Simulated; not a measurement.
# Ru8Sb16, r2SCAN: a self-consistent calculation at fixed positions

Program: an electronic-structure code (development build), plane waves with its own PAW datasets. The cell is a crystal's, with a point defect. It was generated, and needn't be a real material.

## Input

Lengths are in Å, energies in eV and positions fractional. Keys for the starting density, mixing and convergence are left out.

```yaml
crystal:
  lattice:
    - [11.840438, -0.05447, 0.225785]
    - [-0.031026, 6.654589, -0.081114]
    - [0.123481, -0.077881, 6.615806]
  atoms:
    - { symbol: Ru, position: [0.00416, 0.996555, 0.006095] }
    - { symbol: Ru, position: [0.005315, 0.999563, 0.494378] }
    - { symbol: Ru, position: [0.497798, 0.011656, 0.001496] }
    - { symbol: Ru, position: [0.499427, 0.998425, 0.501814] }
    - { symbol: Ru, position: [0.248767, 0.503109, 0.248111] }
    - { symbol: Ru, position: [0.249884, 0.501355, 0.761039] }
    - { symbol: Ru, position: [0.75165, 0.489462, 0.241778] }
    - { symbol: Sb, position: [0.755896, 0.505125, 0.749296] }
    - { symbol: Sb, position: [0.078016, 0.37778, 0.003975] }
    - { symbol: Sb, position: [0.084224, 0.361953, 0.506414] }
    - { symbol: Ru, position: [0.582632, 0.363895, 0.004898] }
    - { symbol: Sb, position: [0.591378, 0.353864, 0.504752] }
    - { symbol: Sb, position: [0.410399, 0.641824, 0.992732] }
    - { symbol: Sb, position: [0.41691, 0.638309, 0.498939] }
    - { symbol: Sb, position: [0.917447, 0.634887, 4.0e-06] }
    - { symbol: Sb, position: [0.911078, 0.634026, 0.500443] }
    - { symbol: Sb, position: [0.341231, 0.151168, 0.249826] }
    - { symbol: Sb, position: [0.330101, 0.141553, 0.755263] }
    - { symbol: Sb, position: [0.825175, 0.138691, 0.248945] }
    - { symbol: Sb, position: [0.8368, 0.128812, 0.743672] }
    - { symbol: Sb, position: [0.171825, 0.860103, 0.264026] }
    - { symbol: Sb, position: [0.163211, 0.868879, 0.754809] }
    - { symbol: Sb, position: [0.665195, 0.866104, 0.243409] }
    - { symbol: Sb, position: [0.665797, 0.870193, 0.750025] }
kpoints:
  mp_grid: { grid: [2, 3, 3], shift: [0.5, 0.0, 0.5] }
magnetization:
  spin_polarized: false
scf:
  occupations: { method: fermi_dirac }
  lower_state_search: "off"
hamiltonian:
  pseudopotentials: { kind: paw }
  xc: r2scan
basis:
  ecutwfc: 500
```

## Result

- Free energy: -151108.8528 eV per cell, -6296.2022 eV per atom (its zero depends on the PAW datasets)
- Energy extrapolated to zero smearing: -151108.6706 eV per cell
- Valence electrons: 368
- k-points at the start of the run: 9
- Spin: not polarised

Electrons near each atom are the smooth valence density's integral over a sphere (radii in Å: Ru 1.40, Sb 1.40). The spheres may overlap, only waves up to 11 Å⁻¹ are summed, and the values aren't ionic charges.

| Atom | Electrons |
|---|---|
| Ru 1 | 15.18 |
| Ru 2 | 15.24 |
| Ru 3 | 15.21 |
| Ru 4 | 15.23 |
| Ru 5 | 15.27 |
| Ru 6 | 15.26 |
| Ru 7 | 15.30 |
| Sb 8 | 13.47 |
| Sb 9 | 13.28 |
| Sb 10 | 13.21 |
| Ru 11 | 14.94 |
| Sb 12 | 13.25 |
| Sb 13 | 13.19 |
| Sb 14 | 13.18 |
| Sb 15 | 13.38 |
| Sb 16 | 13.31 |
| Sb 17 | 13.24 |
| Sb 18 | 13.24 |
| Sb 19 | 13.28 |
| Sb 20 | 13.28 |
| Sb 21 | 13.25 |
| Sb 22 | 13.27 |
| Sb 23 | 13.24 |
| Sb 24 | 13.29 |

Long-wave Fourier components of the smooth valence density, as its integral over the cell times exp(-iG·r), in electrons:

| h k l | d, Å | Re | Im |
|---|---|---|---|
| 1 0 0 | 11.834 | -0.58 | -0.76 |
| 0 1 0 | 6.653 | 0.20 | -2.48 |
| 0 0 1 | 6.611 | 2.81 | -1.62 |
| 2 0 0 | 5.917 | 0.03 | -0.70 |
| 1 0 1 | 5.866 | 0.64 | 0.60 |
| 1 -1 0 | 5.821 | -4.54 | -1.86 |
| 1 1 0 | 5.778 | 0.56 | 4.78 |
| 1 0 -1 | 5.681 | -3.74 | -1.78 |
| 0 1 -1 | 4.746 | -2.15 | -2.26 |
| 0 1 1 | 4.635 | -5.41 | 1.33 |
| 2 0 1 | 4.494 | 0.34 | 2.24 |
| 1 -1 1 | 4.456 | -2.39 | 0.98 |
| 2 -1 0 | 4.440 | 42.0 | -2.08 |
| 2 1 0 | 4.403 | 39.1 | -3.49 |

This state isn't known to be the ground state.
